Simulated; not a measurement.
# Ni2Cr4O8, r2SCAN: a self-consistent calculation at fixed positions

Program: an electronic-structure code (development build), plane waves with its own PAW datasets. The cell matches entry 2009227 of the Crystallography Open Database, at 1.033 times its volume per atom.

## Input

Lengths are in Å, energies in eV and positions fractional. Keys for the starting density, mixing and convergence are left out.

```yaml
crystal:
  lattice:
    - [-2.93680141, 2.93680141, 4.28657156]
    - [2.93680141, -2.93680141, 4.28657156]
    - [2.93680141, 2.93680141, -4.28657156]
  atoms:
    - { symbol: Ni, position: [0.625, 0.375, 0.25] }
    - { symbol: Ni, position: [0.375, 0.625, 0.75] }
    - { symbol: Cr, position: [0.0, 0.0, 0.0] }
    - { symbol: Cr, position: [0.0, 0.5, 0.0] }
    - { symbol: Cr, position: [0.5, 0.0, 0.5] }
    - { symbol: Cr, position: [0.0, 0.0, 0.5] }
    - { symbol: O, position: [0.2158, 0.2337, 0.9821] }
    - { symbol: O, position: [0.2337, 0.7516, 0.0179] }
    - { symbol: O, position: [0.7516, 0.2337, 0.5179] }
    - { symbol: O, position: [0.2337, 0.2158, 0.4821] }
    - { symbol: O, position: [0.7842, 0.7663, 0.0179] }
    - { symbol: O, position: [0.7663, 0.7842, 0.5179] }
    - { symbol: O, position: [0.2484, 0.7663, 0.4821] }
    - { symbol: O, position: [0.7663, 0.2484, 0.9821] }
kpoints:
  mp_grid: { grid: [4, 4, 4], shift: [0.5, 0.5, 0.5] }
magnetization:
  spin_polarized: false
scf:
  occupations: { method: fermi_dirac, width: 0.0956 }
  lower_state_search: "off"
hamiltonian:
  pseudopotentials: { kind: paw }
  xc: r2scan
basis:
  ecutwfc: 500
```

## Result

- Free energy: -29768.3911 eV per cell, -2126.3136 eV per atom (its zero depends on the PAW datasets)
- Energy extrapolated to zero smearing: -29768.1060 eV per cell
- Valence electrons: 140
- k-points at the start of the run: 11
- Spin: not polarised

Electrons near each atom are the smooth valence density's integral over a sphere (radii in Å: Ni 1.38, Cr 1.40, O 0.95). The spheres may overlap, only waves up to 11 Å⁻¹ are summed, and the values aren't ionic charges.

| Atom | Electrons |
|---|---|
| Ni 1 | 17.69 |
| Ni 2 | 17.69 |
| Cr 3 | 13.95 |
| Cr 4 | 13.95 |
| Cr 5 | 13.95 |
| Cr 6 | 13.95 |
| O 7 | 5.72 |
| O 8 | 5.72 |
| O 9 | 5.72 |
| O 10 | 5.72 |
| O 11 | 5.72 |
| O 12 | 5.72 |
| O 13 | 5.72 |
| O 14 | 5.72 |

Long-wave Fourier components of the smooth valence density, as its integral over the cell times exp(-iG·r), in electrons:

| h k l | d, Å | Re | Im |
|---|---|---|---|
| 0 1 0 | 4.846 | 5.36 | 0.00 |
| 0 1 -1 | 4.846 | -5.36 | 0.00 |
| 1 0 0 | 4.846 | 5.36 | 0.00 |
| 1 0 -1 | 4.846 | 5.36 | 0.00 |
| 0 2 -1 | 2.983 | -27.8 | 0.00 |
| 1 1 0 | 2.983 | 27.8 | 0.00 |
| 1 1 -2 | 2.983 | -27.8 | 0.00 |
| 2 0 -1 | 2.983 | 27.8 | 0.00 |
| 1 -1 1 | 2.937 | -27.2 | 0.00 |
| 1 -1 -1 | 2.937 | 27.2 | 0.00 |
| 1 2 -2 | 2.570 | 31.2 | 0.00 |
| 1 2 -1 | 2.570 | 31.2 | 0.00 |
| 2 1 -2 | 2.570 | 31.2 | 0.00 |
| 2 1 -1 | 2.570 | -31.2 | 0.00 |

This state isn't known to be the ground state.
